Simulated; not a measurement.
# NEr, r2SCAN: a self-consistent calculation at fixed positions

Program: an electronic-structure code (development build), plane waves with its own PAW datasets. The cell matches entry 1527646 of the Crystallography Open Database, at 1.028 times its volume per atom.

## Input

Lengths are in Å, energies in eV and positions fractional. Keys for the starting density, mixing and convergence are left out.

```yaml
crystal:
  lattice:
    - [0.0, 2.446324, 2.446324]
    - [2.446324, 0.0, 2.446324]
    - [2.446324, 2.446324, 0.0]
  atoms:
    - { symbol: "N", position: [0.5, 0.5, 0.5] }
    - { symbol: Er, position: [0.0, 0.0, 0.0] }
kpoints:
  mp_grid: { grid: [6, 6, 6], shift: [0.0, 0.0, 0.0] }
magnetization:
  spin_polarized: false
scf:
  occupations: { method: fermi_dirac, width: 0.0287 }
  lower_state_search: standard
hamiltonian:
  pseudopotentials: { kind: paw }
  xc: r2scan
basis:
  ecutwfc: 500
```

## Result

- Free energy: -12484.4496 eV per cell, -6242.2248 eV per atom (its zero depends on the PAW datasets)
- Energy extrapolated to zero smearing: -12484.4221 eV per cell
- Valence electrons: 27
- k-points at the start of the run: 112 (the crystal's symmetry wasn't imposed)
- Spin: not polarised

Electrons near each atom are the smooth valence density's integral over a sphere (radii in Å: N 1.02, Er 1.40). The spheres may overlap, only waves up to 11 Å⁻¹ are summed, and the values aren't ionic charges.

| Atom | Electrons |
|---|---|
| N 1 | 4.81 |
| Er 2 | 20.04 |

Long-wave Fourier components of the smooth valence density, as its integral over the cell times exp(-iG·r), in electrons:

| h k l | d, Å | Re | Im |
|---|---|---|---|
| 0 0 1 | 2.825 | 10.6 | 0.00 |
| 0 1 0 | 2.825 | 10.6 | 0.00 |
| 1 0 0 | 2.825 | 10.6 | 0.00 |
| 1 1 1 | 2.825 | 10.6 | 0.00 |
| 0 1 1 | 2.446 | 15.3 | 0.00 |
| 1 0 1 | 2.446 | 15.3 | 0.00 |
| 1 1 0 | 2.446 | 15.3 | 0.00 |
| 1 2 1 | 1.730 | 9.85 | 0.00 |
| 2 1 1 | 1.730 | 9.85 | 0.00 |
| 0 1 -1 | 1.730 | 9.85 | 0.00 |
| 1 0 -1 | 1.730 | 9.85 | 0.00 |
| 1 1 2 | 1.730 | 9.85 | 0.00 |
| 1 -1 0 | 1.730 | 9.85 | 0.00 |
| 0 1 2 | 1.475 | 5.51 | 0.00 |

This state isn't known to be the ground state.
